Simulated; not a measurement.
# Ti2Na2S4, RPBE: a self-consistent calculation at fixed positions

Program: an electronic-structure code (development build), plane waves with its own PAW datasets. The cell is strained, with displaced atoms. It was generated, and needn't be a real material.

## Input

Lengths are in Å, energies in eV and positions fractional. Keys for the starting density, mixing and convergence are left out.

```yaml
crystal:
  lattice:
    - [5.164473, 3.070494, -0.040133]
    - [-1.744519, 3.110379, -0.100958]
    - [-1.672864, 0.847629, 7.010362]
  atoms:
    - { symbol: Ti, position: [0.001312, 0.015355, 0.996809] }
    - { symbol: Ti, position: [0.489043, 0.507367, 0.999521] }
    - { symbol: Na, position: [0.245685, 0.263694, 0.498732] }
    - { symbol: Na, position: [0.753891, 0.749269, 0.490018] }
    - { symbol: S, position: [0.138207, 0.566648, 0.815804] }
    - { symbol: S, position: [0.64342, 0.078228, 0.819331] }
    - { symbol: S, position: [0.368156, 0.906524, 0.179345] }
    - { symbol: S, position: [0.85508, 0.423243, 0.176444] }
kpoints:
  mp_grid: { grid: [3, 5, 3], shift: [0.5, 0.5, 0.0] }
magnetization:
  spin_polarized: false
scf:
  occupations: { method: gaussian, width: 0.0533 }
  lower_state_search: "off"
hamiltonian:
  pseudopotentials: { kind: paw }
  xc: rpbe
basis:
  ecutwfc: 420
```

## Result

- Free energy: -11617.7831 eV per cell, -1452.2229 eV per atom (its zero depends on the PAW datasets)
- Energy extrapolated to zero smearing: -11617.7776 eV per cell
- Valence electrons: 66
- k-points at the start of the run: 23
- Spin: not polarised

Electrons near each atom are the smooth valence density's integral over a sphere (radii in Å: Ti 1.40, Na 1.40, S 1.32). The spheres may overlap, only waves up to 11 Å⁻¹ are summed, and the values aren't ionic charges.

| Atom | Electrons |
|---|---|
| Ti 1 | 11.23 |
| Ti 2 | 11.29 |
| Na 3 | 8.21 |
| Na 4 | 8.22 |
| S 5 | 5.56 |
| S 6 | 5.52 |
| S 7 | 5.57 |
| S 8 | 5.53 |

Long-wave Fourier components of the smooth valence density, as its integral over the cell times exp(-iG·r), in electrons:

| h k l | d, Å | Re | Im |
|---|---|---|---|
| 0 0 1 | 7.045 | 13.8 | -0.21 |
| 1 0 0 | 5.936 | 0.25 | -0.41 |
| 1 0 -1 | 4.925 | -1.03 | -1.01 |
| 1 0 1 | 4.233 | 0.10 | 0.04 |
| 0 0 2 | 3.523 | 21.4 | 1.12 |
| 0 1 0 | 3.499 | -0.97 | -0.31 |
| 0 1 1 | 3.407 | 1.36 | -0.27 |
| 1 0 -2 | 3.255 | 1.10 | -1.07 |
| 1 1 0 | 3.089 | -0.80 | -0.17 |
| 1 -1 -1 | 2.982 | 0.67 | 1.29 |
| 2 0 0 | 2.968 | -0.77 | 0.87 |
| 1 -1 0 | 2.946 | 17.8 | 2.53 |
| 1 1 1 | 2.928 | 17.4 | -0.96 |
| 0 1 -1 | 2.918 | -0.25 | -0.53 |

This state isn't known to be the ground state.
